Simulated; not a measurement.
# Cl4Sr2, PBE: a self-consistent calculation at fixed positions

Program: an electronic-structure code (development build), plane waves with its own PAW datasets. The cell is a known structure type with other elements put in, then strained and with its atoms displaced. It was generated, and needn't be a real material.

## Input

Lengths are in Å, energies in eV and positions fractional. Keys for the starting density, mixing and convergence are left out.

```yaml
crystal:
  lattice:
    - [6.199167, 0.207016, 0.078026]
    - [0.21604, 6.808436, -0.149286]
    - [0.051457, -0.094339, 4.301768]
  atoms:
    - { symbol: Cl, position: [0.277057, 0.316287, 0.991781] }
    - { symbol: Cl, position: [0.723216, 0.671867, 0.012968] }
    - { symbol: Cl, position: [0.775796, 0.177034, 0.50817] }
    - { symbol: Cl, position: [0.22698, 0.822179, 0.499405] }
    - { symbol: Sr, position: [0.000942, 0.994231, 0.992457] }
    - { symbol: Sr, position: [0.503389, 0.49554, 0.495881] }
kpoints:
  mp_grid: { grid: [3, 3, 4], shift: [0.5, 0.5, 0.0] }
magnetization:
  spin_polarized: false
scf:
  occupations: { method: fermi_dirac }
  lower_state_search: "off"
hamiltonian:
  pseudopotentials: { kind: paw }
  xc: pbe
basis:
  ecutwfc: 420
```

## Result

- Free energy: -11420.9206 eV per cell, -1903.4868 eV per atom (its zero depends on the PAW datasets)
- Energy extrapolated to zero smearing: -11420.9206 eV per cell
- Valence electrons: 48
- k-points at the start of the run: 19
- Spin: not polarised

Electrons near each atom are the smooth valence density's integral over a sphere (radii in Å: Cl 1.28, Sr 1.40). The spheres may overlap, only waves up to 11 Å⁻¹ are summed, and the values aren't ionic charges.

| Atom | Electrons |
|---|---|
| Cl 1 | 6.26 |
| Cl 2 | 6.27 |
| Cl 3 | 6.31 |
| Cl 4 | 6.31 |
| Sr 5 | 8.06 |
| Sr 6 | 8.08 |

Long-wave Fourier components of the smooth valence density, as its integral over the cell times exp(-iG·r), in electrons:

| h k l | d, Å | Re | Im |
|---|---|---|---|
| 0 1 0 | 6.792 | 0.00 | -0.13 |
| 1 0 0 | 6.188 | -0.20 | 0.10 |
| 1 1 0 | 4.732 | 15.1 | -0.14 |
| 1 -1 0 | 4.431 | 14.5 | -0.89 |
| 0 0 1 | 4.298 | -0.04 | 0.23 |
| 0 1 -1 | 3.708 | 2.68 | -0.40 |
| 1 0 1 | 3.575 | 8.62 | 0.33 |
| 0 1 1 | 3.560 | 4.07 | 0.77 |
| 1 0 -1 | 3.486 | 7.74 | -0.59 |
| 0 2 0 | 3.396 | 0.41 | 0.28 |
| 1 1 -1 | 3.199 | -13.4 | -0.44 |
| 1 1 1 | 3.164 | -13.9 | 0.31 |
| 1 -1 1 | 3.163 | 13.4 | -0.46 |
| 2 0 0 | 3.094 | -4.30 | -0.14 |

This state isn't known to be the ground state.
